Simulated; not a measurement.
# Hf2Se6, revPBE: a self-consistent calculation at fixed positions

Program: an electronic-structure code (development build), plane waves with its own PAW datasets. The cell is a known structure type with other elements put in, at an estimated volume. It was generated, and needn't be a real material.

## Input

Lengths are in Å, energies in eV and positions fractional. Keys for the starting density, mixing and convergence are left out.

```yaml
crystal:
  lattice:
    - [6.911657, 0.0, 0.0]
    - [0.0, 6.911657, 0.0]
    - [0.0, 0.0, 4.032551]
  atoms:
    - { symbol: Hf, position: [0.0, 0.0, 0.0] }
    - { symbol: Hf, position: [0.5, 0.5, 0.0] }
    - { symbol: Se, position: [0.19189, 0.69189, 0.48317] }
    - { symbol: Se, position: [0.69189, 0.80811, 0.51683] }
    - { symbol: Se, position: [0.80811, 0.30811, 0.48317] }
    - { symbol: Se, position: [0.30811, 0.19189, 0.51683] }
    - { symbol: Se, position: [0.0, 0.5, 0.17332] }
    - { symbol: Se, position: [0.5, 0.0, 0.82668] }
kpoints:
  mp_grid: { grid: [3, 3, 5], shift: [0.5, 0.5, 0.0] }
magnetization:
  spin_polarized: false
scf:
  occupations: { method: gaussian, width: 0.1561 }
  lower_state_search: "off"
hamiltonian:
  pseudopotentials: { kind: paw }
  xc: revpbe
basis:
  ecutwfc: 420
```

## Result

- Free energy: -64298.3932 eV per cell, -8037.2992 eV per atom (its zero depends on the PAW datasets)
- Energy extrapolated to zero smearing: -64298.3379 eV per cell
- Valence electrons: 148
- k-points at the start of the run: 9
- Spin: not polarised

Electrons near each atom are the smooth valence density's integral over a sphere (radii in Å: Hf 1.40, Se 1.40). The spheres may overlap, only waves up to 11 Å⁻¹ are summed, and the values aren't ionic charges.

| Atom | Electrons |
|---|---|
| Hf 1 | 23.54 |
| Hf 2 | 23.54 |
| Se 3 | 15.04 |
| Se 4 | 15.04 |
| Se 5 | 15.04 |
| Se 6 | 15.04 |
| Se 7 | 15.17 |
| Se 8 | 15.17 |

Long-wave Fourier components of the smooth valence density, as the integral over the cell of the density times exp(-iG·r), in electrons:

| h k l | d, Å | Re | Im |
|---|---|---|---|
| 1 1 0 | 4.887 | 9.41 | 0.00 |
| 1 -1 0 | 4.887 | 9.41 | 0.00 |
| 0 0 1 | 4.033 | 1.74 | 0.00 |
| 0 1 1 | 3.483 | 0.00 | 22.6 |
| 0 1 -1 | 3.483 | 0.00 | -22.6 |
| 1 0 1 | 3.483 | 0.00 | -22.6 |
| 1 0 -1 | 3.483 | 0.00 | 22.6 |
| 0 2 0 | 3.456 | 25.8 | 0.00 |
| 2 0 0 | 3.456 | 25.8 | 0.00 |
| 1 1 1 | 3.110 | 30.5 | -4.15 |
| 1 1 -1 | 3.110 | 30.5 | 4.15 |
| 1 -1 1 | 3.110 | 30.5 | 4.15 |
| 1 -1 -1 | 3.110 | 30.5 | -4.15 |
| 1 2 0 | 3.091 | -27.5 | 0.00 |

This state isn't known to be the ground state.
